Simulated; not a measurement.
# Li6Ag4Ge6, r2SCAN: a self-consistent calculation at fixed positions

Program: an electronic-structure code (development build), plane waves with its own PAW datasets. The cell is strained, with displaced atoms. It was generated, and needn't be a real material.

## Input

Lengths are in Å, energies in eV and positions fractional. Keys for the starting density, mixing and convergence are left out.

```yaml
crystal:
  lattice:
    - [6.133243, 0.172138, 0.004379]
    - [0.172138, 6.164453, 0.05252]
    - [0.00441, 0.052895, 6.09517]
  atoms:
    - { symbol: Li, position: [0.752024, 0.246156, 0.265916] }
    - { symbol: Li, position: [0.25368, 0.752073, 0.70714] }
    - { symbol: Ag, position: [0.016174, 0.998455, 0.012272] }
    - { symbol: Ag, position: [0.492239, 0.989183, 0.523605] }
    - { symbol: Ag, position: [0.481266, 0.507058, 0.00973] }
    - { symbol: Ag, position: [0.97004, 0.494592, 0.486574] }
    - { symbol: Ge, position: [0.248068, 0.248079, 0.26417] }
    - { symbol: Ge, position: [0.234723, 0.222252, 0.757194] }
    - { symbol: Ge, position: [0.748143, 0.764345, 0.753126] }
    - { symbol: Ge, position: [0.742856, 0.754358, 0.239539] }
    - { symbol: Li, position: [0.99414, 0.999752, 0.53119] }
    - { symbol: Li, position: [0.466478, 0.004426, 0.010308] }
    - { symbol: Li, position: [0.506709, 0.456538, 0.489967] }
    - { symbol: Li, position: [0.98561, 0.505196, 0.010554] }
    - { symbol: Ge, position: [0.260956, 0.749961, 0.295185] }
    - { symbol: Ge, position: [0.794898, 0.224802, 0.743956] }
kpoints:
  mp_grid: { grid: [3, 3, 3], shift: [0.5, 0.0, 0.0] }
magnetization:
  spin_polarized: false
scf:
  occupations: { method: gaussian, width: 0.095 }
  lower_state_search: "off"
hamiltonian:
  pseudopotentials: { kind: paw }
  xc: r2scan
basis:
  ecutwfc: 500
```

## Result

- Free energy: -57463.9629 eV per cell, -3591.4977 eV per atom (its zero depends on the PAW datasets)
- Energy extrapolated to zero smearing: -57463.9588 eV per cell
- Valence electrons: 178
- k-points at the start of the run: 14
- Spin: not polarised

Electrons near each atom are the smooth valence density's integral over a sphere (radii in Å: Li 1.40, Ag 1.40, Ge 1.40). The spheres may overlap, only waves up to 11 Å⁻¹ are summed, and the values aren't ionic charges.

| Atom | Electrons |
|---|---|
| Li 1 | 2.88 |
| Li 2 | 3.00 |
| Ag 3 | 18.39 |
| Ag 4 | 18.45 |
| Ag 5 | 18.19 |
| Ag 6 | 18.39 |
| Ge 7 | 13.06 |
| Ge 8 | 13.12 |
| Ge 9 | 13.03 |
| Ge 10 | 13.02 |
| Li 11 | 3.23 |
| Li 12 | 3.03 |
| Li 13 | 2.94 |
| Li 14 | 2.91 |
| Ge 15 | 13.09 |
| Ge 16 | 13.12 |

Long-wave Fourier components of the smooth valence density, as its integral over the cell times exp(-iG·r), in electrons:

| h k l | d, Å | Re | Im |
|---|---|---|---|
| 0 1 0 | 6.157 | 5.96 | 1.12 |
| 1 0 0 | 6.126 | 3.04 | -1.90 |
| 0 0 1 | 6.095 | -4.19 | -0.77 |
| 1 1 0 | 4.469 | -17.9 | -10.5 |
| 0 1 1 | 4.369 | 17.8 | 7.56 |
| 1 0 1 | 4.322 | -17.3 | 0.68 |
| 1 0 -1 | 4.319 | 17.8 | -3.27 |
| 0 1 -1 | 4.295 | -17.5 | -9.00 |
| 1 -1 0 | 4.226 | 19.1 | 4.10 |
| 1 1 1 | 3.627 | 45.5 | 1.96 |
| 1 1 -1 | 3.582 | 40.9 | 5.24 |
| 1 -1 -1 | 3.491 | 55.2 | 3.67 |
| 1 -1 1 | 3.455 | 47.9 | 0.35 |
| 0 2 0 | 3.078 | -3.06 | -1.89 |

This state isn't known to be the ground state.
